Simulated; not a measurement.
# Se4Na4K4, r2SCAN: a self-consistent calculation at fixed positions

Program: an electronic-structure code (development build), plane waves with its own PAW datasets. The cell matches entry 7222980 of the Crystallography Open Database, at 1.035 times its volume per atom.

## Input

Lengths are in Å, energies in eV and positions fractional. Keys for the starting density, mixing and convergence are left out.

```yaml
crystal:
  lattice:
    - [8.157162, 0.0, 0.0]
    - [0.0, 4.873254, 0.0]
    - [0.0, 0.0, 8.752029]
  atoms:
    - { symbol: Se, position: [0.2214, 0.25, 0.3956] }
    - { symbol: Se, position: [0.2786, 0.75, 0.8956] }
    - { symbol: Se, position: [0.7214, 0.25, 0.1044] }
    - { symbol: Se, position: [0.7786, 0.75, 0.6044] }
    - { symbol: Na, position: [0.353, 0.25, 0.0757] }
    - { symbol: Na, position: [0.147, 0.75, 0.5757] }
    - { symbol: Na, position: [0.853, 0.25, 0.4243] }
    - { symbol: Na, position: [0.647, 0.75, 0.9243] }
    - { symbol: K, position: [0.4867, 0.25, 0.6847] }
    - { symbol: K, position: [0.0133, 0.75, 0.1847] }
    - { symbol: K, position: [0.9867, 0.25, 0.8153] }
    - { symbol: K, position: [0.5133, 0.75, 0.3153] }
kpoints:
  mp_grid: { grid: [3, 4, 2], shift: [0.0, 0.5, 0.0] }
magnetization:
  spin_polarized: false
scf:
  occupations: { method: fermi_dirac }
  lower_state_search: "off"
hamiltonian:
  pseudopotentials: { kind: paw }
  xc: r2scan
basis:
  ecutwfc: 500
```

## Result

- Free energy: -34052.6141 eV per cell, -2837.7178 eV per atom (its zero depends on the PAW datasets)
- Energy extrapolated to zero smearing: -34052.6141 eV per cell
- Valence electrons: 136
- k-points at the start of the run: 8
- Spin: not polarised

Electrons near each atom are the smooth valence density's integral over a sphere (radii in Å: Se 1.40, Na 1.40, K 1.40). The spheres may overlap, only waves up to 11 Å⁻¹ are summed, and the values aren't ionic charges.

| Atom | Electrons |
|---|---|
| Se 1 | 15.04 |
| Se 2 | 15.04 |
| Se 3 | 15.04 |
| Se 4 | 15.04 |
| Na 5 | 8.25 |
| Na 6 | 8.25 |
| Na 7 | 8.25 |
| Na 8 | 8.25 |
| K 9 | 7.83 |
| K 10 | 7.83 |
| K 11 | 7.83 |
| K 12 | 7.83 |

Long-wave Fourier components of the smooth valence density, as the integral over the cell of the density times exp(-iG·r), in electrons:

| h k l | d, Å | Re | Im |
|---|---|---|---|
| 1 0 1 | 5.967 | -13.8 | 0.00 |
| 1 0 -1 | 5.967 | -13.8 | 0.00 |
| 0 0 2 | 4.376 | 13.4 | 0.00 |
| 0 1 1 | 4.258 | -22.4 | 0.00 |
| 0 1 -1 | 4.258 | 22.4 | 0.00 |
| 2 0 0 | 4.079 | -32.0 | 0.00 |
| 1 0 2 | 3.856 | 28.0 | 0.00 |
| 1 0 -2 | 3.856 | -28.0 | 0.00 |
| 1 1 1 | 3.775 | 19.5 | 0.00 |
| 1 1 -1 | 3.775 | 19.5 | 0.00 |
| 1 -1 1 | 3.775 | -19.5 | 0.00 |
| 1 -1 -1 | 3.775 | -19.5 | 0.00 |
| 2 0 1 | 3.697 | -1.67 | 0.00 |
| 2 0 -1 | 3.697 | 1.67 | 0.00 |

This state isn't known to be the ground state.
